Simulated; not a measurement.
# Ni2Ta6, PBE: a self-consistent calculation at fixed positions

Program: an electronic-structure code (development build), plane waves with its own PAW datasets. The cell is a known structure type with other elements put in, then strained and with its atoms displaced. It was generated, and needn't be a real material.

## Input

Lengths are in Å, energies in eV and positions fractional. Keys for the starting density, mixing and convergence are left out.

```yaml
crystal:
  lattice:
    - [3.232012, 0.033644, -0.032099]
    - [1.560458, -5.340246, -0.049746]
    - [0.085299, -0.054235, -8.770596]
  atoms:
    - { symbol: Ni, position: [0.766451, 0.480403, 0.749146] }
    - { symbol: Ni, position: [0.225682, 0.523865, 0.236537] }
    - { symbol: Ta, position: [0.441591, 0.146592, 0.750511] }
    - { symbol: Ta, position: [0.560765, 0.864519, 0.241894] }
    - { symbol: Ta, position: [0.130434, 0.721915, 0.949764] }
    - { symbol: Ta, position: [0.873211, 0.282748, 0.438611] }
    - { symbol: Ta, position: [0.86022, 0.280745, 0.057663] }
    - { symbol: Ta, position: [0.123299, 0.732552, 0.552242] }
kpoints:
  mp_grid: { grid: [6, 4, 2], shift: [0.0, 0.5, 0.5] }
magnetization:
  spin_polarized: false
scf:
  occupations: { method: fermi_dirac, width: 0.0163 }
  lower_state_search: "off"
hamiltonian:
  pseudopotentials: { kind: paw }
  xc: pbe
basis:
  ecutwfc: 420
```

## Result

- Free energy: -71270.9954 eV per cell, -8908.8744 eV per atom (its zero depends on the PAW datasets)
- Energy extrapolated to zero smearing: -71270.9911 eV per cell
- Valence electrons: 114
- k-points at the start of the run: 24
- Spin: not polarised

Electrons near each atom are the smooth valence density's integral over a sphere (radii in Å: Ni 1.38, Ta 1.40). The spheres may overlap, only waves up to 11 Å⁻¹ are summed, and the values aren't ionic charges.

| Atom | Electrons |
|---|---|
| Ni 1 | 18.03 |
| Ni 2 | 18.11 |
| Ta 3 | 11.01 |
| Ta 4 | 11.03 |
| Ta 5 | 10.99 |
| Ta 6 | 10.92 |
| Ta 7 | 11.03 |
| Ta 8 | 10.92 |

Long-wave Fourier components of the smooth valence density, as its integral over the cell times exp(-iG·r), in electrons:

| h k l | d, Å | Re | Im |
|---|---|---|---|
| 0 0 1 | 8.769 | 2.17 | -1.09 |
| 0 1 0 | 5.356 | -26.4 | 0.17 |
| 0 1 1 | 4.597 | 4.90 | 0.29 |
| 0 1 -1 | 4.545 | -7.70 | 0.50 |
| 0 0 2 | 4.384 | -21.2 | -3.56 |
| 0 1 2 | 3.414 | 16.4 | 2.79 |
| 0 1 -2 | 3.372 | 13.6 | -0.60 |
| 1 0 0 | 3.111 | 9.57 | 0.57 |
| 1 1 0 | 3.076 | 4.74 | 0.37 |
| 1 0 1 | 2.947 | -16.4 | -1.93 |
| 0 0 3 | 2.923 | -3.59 | -1.51 |
| 1 1 1 | 2.923 | 13.9 | 1.72 |
| 1 0 -1 | 2.918 | 15.1 | 0.06 |
| 1 1 -1 | 2.882 | -13.8 | 1.19 |

This state isn't known to be the ground state.
